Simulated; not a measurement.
# Tb2Te2, PBE: a self-consistent calculation at fixed positions

Program: an electronic-structure code (development build), plane waves with its own PAW datasets. The cell matches entry 1539731 of the Crystallography Open Database, at 1.030 times its volume per atom.

## Input

Lengths are in Å, energies in eV and positions fractional. Keys for the starting density, mixing and convergence are left out.

```yaml
crystal:
  lattice:
    - [3.08562115, 3.08562115, 6.1712423]
    - [6.1712423, 3.08562115, 3.08562115]
    - [3.08562115, 6.1712423, 3.08562115]
  atoms:
    - { symbol: Tb, position: [0.0, 0.0, 0.0], spin: 6.0 }
    - { symbol: Tb, position: [0.5, 0.5, 0.5], spin: -6.0 }
    - { symbol: Te, position: [0.25, 0.25, 0.25] }
    - { symbol: Te, position: [0.75, 0.75, 0.75] }
kpoints:
  mp_grid: { grid: [5, 5, 5], shift: [0.0, 0.0, 0.0] }
magnetization:
  spin_polarized: true
scf:
  occupations: { method: fermi_dirac }
hamiltonian:
  pseudopotentials: { kind: paw }
  xc: pbe
basis:
  ecutwfc: 420
```

## Result

- Free energy: -33853.3315 eV per cell, -8463.3329 eV per atom (its zero depends on the PAW datasets)
- Energy extrapolated to zero smearing: -33853.1134 eV per cell
- Valence electrons: 70
- k-points at the start of the run: 19
- Spin: collinear
- Total spin moment of the cell: about 0.0 μB

Electrons near each atom are the smooth valence density's integral over a sphere (radii in Å: Tb 1.40, Te 1.40). The spheres may overlap, only waves up to 11 Å⁻¹ are summed, and the values aren't ionic charges. The spin moments are the program's own, from other spheres that don't overlap.

| Atom | Electrons | Spin moment, μB |
|---|---|---|
| Tb 1 | 16.81 | 5.65 |
| Tb 2 | 16.81 | -5.65 |
| Te 3 | 14.30 | 0.00 |
| Te 4 | 14.30 | 0.00 |

Long-wave Fourier components of the smooth valence density, as its integral over the cell times exp(-iG·r), in electrons:

| h k l | d, Å | Re | Im |
|---|---|---|---|
| 0 1 1 | 3.563 | 4.44 | 0.00 |
| 2 2 2 | 3.563 | 4.43 | 0.00 |
| 1 0 1 | 3.563 | 4.44 | 0.00 |
| 1 1 0 | 3.563 | 4.44 | 0.00 |
| 2 1 1 | 3.086 | 42.9 | 0.00 |
| 1 1 2 | 3.086 | 42.9 | 0.00 |
| 1 2 1 | 3.086 | 42.9 | 0.00 |
| 1 0 -1 | 2.182 | 30.6 | 0.00 |
| 1 -1 0 | 2.182 | 30.6 | 0.00 |
| 2 3 3 | 2.182 | 30.5 | 0.00 |
| 3 2 3 | 2.182 | 30.5 | 0.00 |
| 3 3 2 | 2.182 | 30.5 | 0.00 |
| 0 1 -1 | 2.182 | 30.6 | 0.00 |
| 0 0 2 | 1.861 | 3.21 | 0.00 |

A later search on this cell and these settings reached a state 4.8 meV per atom lower, so the state above isn't the ground state. An open f shell has many self-consistent states, and a run often ends in a higher one.
